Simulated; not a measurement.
# O4BrGdBi2, r2SCAN: a self-consistent calculation at fixed positions

Program: an electronic-structure code (development build), plane waves with its own PAW datasets. The cell matches entry 1526516 of the Crystallography Open Database, at 1.044 times its volume per atom.

## Input

Lengths are in Å, energies in eV and positions fractional. Keys for the starting density, mixing and convergence are left out.

```yaml
crystal:
  lattice:
    - [3.951522, 0.0, 0.0]
    - [0.0, 3.951522, 0.0]
    - [0.0, 0.0, 9.303188]
  atoms:
    - { symbol: O, position: [0.5, 0.0, 0.847] }
    - { symbol: O, position: [0.0, 0.5, 0.847] }
    - { symbol: O, position: [0.5, 0.0, 0.153] }
    - { symbol: O, position: [0.0, 0.5, 0.153] }
    - { symbol: Br, position: [0.0, 0.0, 0.5] }
    - { symbol: Gd, position: [0.0, 0.0, 0.0] }
    - { symbol: Bi, position: [0.5, 0.5, 0.7265] }
    - { symbol: Bi, position: [0.5, 0.5, 0.2735] }
kpoints:
  mp_grid: { grid: [5, 5, 2], shift: [0.0, 0.0, 0.5] }
magnetization:
  spin_polarized: false
scf:
  occupations: { method: fermi_dirac }
  lower_state_search: standard
hamiltonian:
  pseudopotentials: { kind: paw }
  xc: r2scan
basis:
  ecutwfc: 500
```

## Result

- Free energy: -39233.4215 eV per cell, -4904.1777 eV per atom (its zero depends on the PAW datasets)
- Energy extrapolated to zero smearing: -39233.3473 eV per cell
- Valence electrons: 79
- k-points at the start of the run: 25 (the crystal's symmetry wasn't imposed)
- Spin: not polarised

Electrons near each atom are the smooth valence density's integral over a sphere (radii in Å: O 0.95, Br 1.40, Gd 1.40, Bi 1.40). The spheres may overlap, only waves up to 11 Å⁻¹ are summed, and the values aren't ionic charges.

| Atom | Electrons |
|---|---|
| O 1 | 5.69 |
| O 2 | 5.69 |
| O 3 | 5.69 |
| O 4 | 5.69 |
| Br 5 | 6.09 |
| Gd 6 | 15.71 |
| Bi 7 | 12.63 |
| Bi 8 | 12.63 |

Long-wave Fourier components of the smooth valence density, as its integral over the cell times exp(-iG·r), in electrons:

| h k l | d, Å | Re | Im |
|---|---|---|---|
| 0 0 1 | 9.303 | 19.7 | 0.00 |
| 0 0 2 | 4.652 | -9.70 | 0.00 |
| 0 1 0 | 3.951 | -2.68 | 0.00 |
| 1 0 0 | 3.951 | -2.69 | 0.00 |
| 0 1 1 | 3.637 | 11.1 | 0.00 |
| 0 1 -1 | 3.637 | 11.1 | 0.00 |
| 1 0 1 | 3.637 | 11.1 | 0.00 |
| 1 0 -1 | 3.637 | 11.1 | 0.00 |
| 0 0 3 | 3.101 | -3.26 | 0.00 |
| 0 1 2 | 3.012 | 28.4 | 0.00 |
| 0 1 -2 | 3.012 | 28.4 | 0.00 |
| 1 0 2 | 3.012 | 28.4 | 0.00 |
| 1 0 -2 | 3.012 | 28.4 | 0.00 |
| 1 1 0 | 2.794 | 9.46 | 0.00 |

This state isn't known to be the ground state.
